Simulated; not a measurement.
# AgCd2Ir, PBE: a self-consistent calculation at fixed positions

Program: an electronic-structure code (development build), plane waves with its own PAW datasets. The cell is a known structure type with other elements put in, then strained and with its atoms displaced. It was generated, and needn't be a real material.

## Input

Lengths are in Å, energies in eV and positions fractional. Keys for the starting density, mixing and convergence are left out.

```yaml
crystal:
  lattice:
    - [-0.007332, 3.31846, 3.315589]
    - [3.306615, 0.001993, 3.306263]
    - [3.301164, 3.303684, 0.007444]
  atoms:
    - { symbol: Ag, position: [0.038013, 0.94264, 0.070367] }
    - { symbol: Cd, position: [0.223877, 0.220456, 0.298797] }
    - { symbol: Cd, position: [0.712213, 0.658429, 0.867188] }
    - { symbol: Ir, position: [0.461486, 0.498461, 0.515947] }
kpoints:
  mp_grid: { grid: [5, 5, 5], shift: [0.5, 0.0, 0.5] }
magnetization:
  spin_polarized: false
scf:
  occupations: { method: fermi_dirac }
  lower_state_search: "off"
hamiltonian:
  pseudopotentials: { kind: paw }
  xc: pbe
basis:
  ecutwfc: 420
```

## Result

- Free energy: -36033.6261 eV per cell, -9008.4065 eV per atom (its zero depends on the PAW datasets)
- Energy extrapolated to zero smearing: -36033.6023 eV per cell
- Valence electrons: 76
- k-points at the start of the run: 63
- Spin: not polarised

Electrons near each atom are the smooth valence density's integral over a sphere (radii in Å: Ag 1.40, Cd 1.40, Ir 1.40). The spheres may overlap, only waves up to 11 Å⁻¹ are summed, and the values aren't ionic charges.

| Atom | Electrons |
|---|---|
| Ag 1 | 18.15 |
| Cd 2 | 18.88 |
| Cd 3 | 18.97 |
| Ir 4 | 15.88 |

Long-wave Fourier components of the smooth valence density, as its integral over the cell times exp(-iG·r), in electrons:

| h k l | d, Å | Re | Im |
|---|---|---|---|
| 1 0 0 | 3.832 | 1.26 | -6.62 |
| 1 1 1 | 3.821 | 2.33 | -6.42 |
| 0 1 0 | 3.818 | -4.04 | 2.83 |
| 0 0 1 | 3.809 | 6.77 | -8.33 |
| 1 0 1 | 3.310 | -5.44 | 1.97 |
| 0 1 1 | 3.308 | -4.01 | 1.95 |
| 1 1 0 | 3.307 | 0.69 | -11.0 |
| 2 1 1 | 2.345 | 36.6 | 3.11 |
| 1 -1 0 | 2.344 | 36.9 | -7.89 |
| 1 0 -1 | 2.339 | 32.7 | 18.5 |
| 1 2 1 | 2.338 | 36.7 | 10.7 |
| 1 1 2 | 2.335 | 33.8 | -16.1 |
| 0 1 -1 | 2.334 | 26.7 | 23.8 |
| 2 0 1 | 2.001 | -2.82 | -8.51 |

This state isn't known to be the ground state.
